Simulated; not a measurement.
# Si2V2Ho, r2SCANh: a self-consistent calculation at fixed positions

Program: an electronic-structure code (development build), plane waves with its own PAW datasets. The cell is a known structure type with other elements put in, at an estimated volume. It was generated, and needn't be a real material.

## Input

Lengths are in Å, energies in eV and positions fractional. Keys for the starting density, mixing and convergence are left out.

```yaml
crystal:
  lattice:
    - [0.0, 3.926851, 0.0]
    - [3.926851, 0.0, 0.0]
    - [1.963425, 1.963425, -5.272096]
  atoms:
    - { symbol: Si, position: [0.38631, 0.38631, 0.22738], spin: 0.0 }
    - { symbol: Si, position: [0.61369, 0.61369, 0.77262], spin: 0.0 }
    - { symbol: V, position: [0.75, 0.25, 0.5], spin: 2.0 }
    - { symbol: V, position: [0.25, 0.75, 0.5], spin: 2.0 }
    - { symbol: Ho, position: [0.0, 0.0, 0.0], spin: 4.0 }
kpoints:
  mp_grid: { grid: [3, 3, 2], shift: [0, 0, 0] }
magnetization:
  spin_polarized: true
scf:
  occupations: { method: fermi_dirac }
hamiltonian:
  pseudopotentials: { kind: paw }
  xc: r2scanh
basis:
  ecutwfc: 500
```

## Result

The hybrid ran on the mesh above. Its free energy and density were then corrected to a 5×5×4 mesh, by adding the change that an r2SCAN run showed between the two meshes.

- Free energy: -18444.1431 eV per cell, -3688.8286 eV per atom (its zero depends on the PAW datasets)
- Valence electrons: 55
- Spin: collinear
- Total spin moment of the cell: about 4.0 μB

Electrons near each atom are the smooth valence density's integral over a sphere (radii in Å: Si 1.40, V 1.40, Ho 1.40). The spheres may overlap, only waves up to 11 Å⁻¹ are summed, and the values aren't ionic charges. The spin moments are the program's own, from other spheres that don't overlap.

| Atom | Electrons | Spin moment, μB |
|---|---|---|
| Si 1 | 3.88 | -0.01 |
| Si 2 | 3.88 | -0.01 |
| V 3 | 12.44 | -1.17 |
| V 4 | 12.44 | 1.13 |
| Ho 5 | 18.79 | 4.07 |

Long-wave Fourier components of the smooth valence density, as its integral over the cell times exp(-iG·r), in electrons:

| h k l | d, Å | Re | Im |
|---|---|---|---|
| 0 0 1 | 5.272 | -3.78 | 0.00 |
| 0 1 0 | 3.680 | 12.5 | 0.00 |
| 1 0 0 | 3.680 | 12.5 | 0.00 |
| 0 1 1 | 3.680 | 12.5 | 0.00 |
| 1 0 1 | 3.680 | 12.5 | 0.00 |
| 1 1 1 | 2.777 | -1.26 | 0.00 |
| 1 -1 0 | 2.777 | -1.26 | 0.00 |
| 0 0 2 | 2.636 | 25.6 | 0.00 |
| 0 1 2 | 2.619 | 12.8 | 0.00 |
| 0 1 -1 | 2.619 | 12.8 | 0.00 |
| 1 0 2 | 2.619 | 12.8 | 0.00 |
| 1 0 -1 | 2.619 | 12.8 | 0.00 |
| 1 1 0 | 2.457 | 25.6 | 0.00 |
| 1 1 2 | 2.457 | 25.6 | 0.00 |

This state isn't known to be the ground state. A hybrid can settle in a wrong state on a partly filled d or f shell, so these values are doubtful.
